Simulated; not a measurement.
# GdH2, B3LYP5: a self-consistent calculation at fixed positions

Program: an electronic-structure code (development build), plane waves with its own PAW datasets. The cell is strained, with displaced atoms. It was generated, and needn't be a real material.

## Input

Lengths are in Å, energies in eV and positions fractional. Keys for the starting density, mixing and convergence are left out.

```yaml
crystal:
  lattice:
    - [0.021639, 2.684773, 2.677119]
    - [2.73675, -0.024715, 2.723473]
    - [2.737661, 2.732038, -0.025627]
  atoms:
    - { symbol: Gd, position: [0.032825, 0.992941, 0.008422], spin: 7.0 }
    - { symbol: H, position: [0.320475, 0.263317, 0.236992] }
    - { symbol: H, position: [0.730475, 0.797012, 0.632838] }
kpoints:
  mp_grid: { grid: [4, 3, 3], shift: [0, 0, 0] }
magnetization:
  spin_polarized: true
scf:
  occupations: { method: methfessel_paxton, width: 0.1404 }
hamiltonian:
  pseudopotentials: { kind: paw }
  xc: b3lyp5
basis:
  ecutwfc: 420
```

## Result

The hybrid ran on the mesh above. Its free energy and density were then corrected to a 6×6×6 mesh, by adding the change that a BLYP run showed between the two meshes.

- Free energy: -9372.8687 eV per cell, -3124.2896 eV per atom (its zero depends on the PAW datasets)
- Valence electrons: 20
- k-points at the start of the run: 19
- Spin: collinear
- Total spin moment of the cell: about 7.2 μB

Electrons near each atom are the smooth valence density's integral over a sphere (radii in Å: Gd 1.40, H 0.66). The spheres may overlap, only waves up to 11 Å⁻¹ are summed, and the values aren't ionic charges. The spin moments are the program's own, from other spheres that don't overlap.

| Atom | Electrons | Spin moment, μB |
|---|---|---|
| Gd 1 | 15.66 | 6.73 |
| H 2 | 0.69 | -0.01 |
| H 3 | 0.71 | -0.01 |

Long-wave Fourier components of the smooth valence density, as the integral over the cell of the density times exp(-iG·r), in electrons:

| h k l | d, Å | Re | Im |
|---|---|---|---|
| 0 0 1 | 3.169 | 10.3 | -0.76 |
| 0 1 0 | 3.168 | 11.0 | 0.45 |
| 1 1 1 | 3.129 | 11.3 | -2.25 |
| 1 0 0 | 3.096 | 9.93 | -2.09 |
| 0 1 1 | 2.726 | 8.16 | -0.40 |
| 1 0 1 | 2.720 | 8.05 | -2.77 |
| 1 1 0 | 2.712 | 8.03 | -1.03 |
| 0 1 -1 | 1.947 | 6.96 | 0.08 |
| 1 1 2 | 1.934 | 6.57 | -1.32 |
| 1 2 1 | 1.930 | 6.98 | -1.17 |
| 1 -1 0 | 1.917 | 6.79 | -1.48 |
| 1 0 -1 | 1.915 | 6.80 | -1.46 |
| 2 1 1 | 1.896 | 6.14 | -2.51 |
| 1 0 2 | 1.655 | 4.79 | -1.06 |

This state isn't known to be the ground state. The atoms' spin moments are those before the correction to the finer mesh.
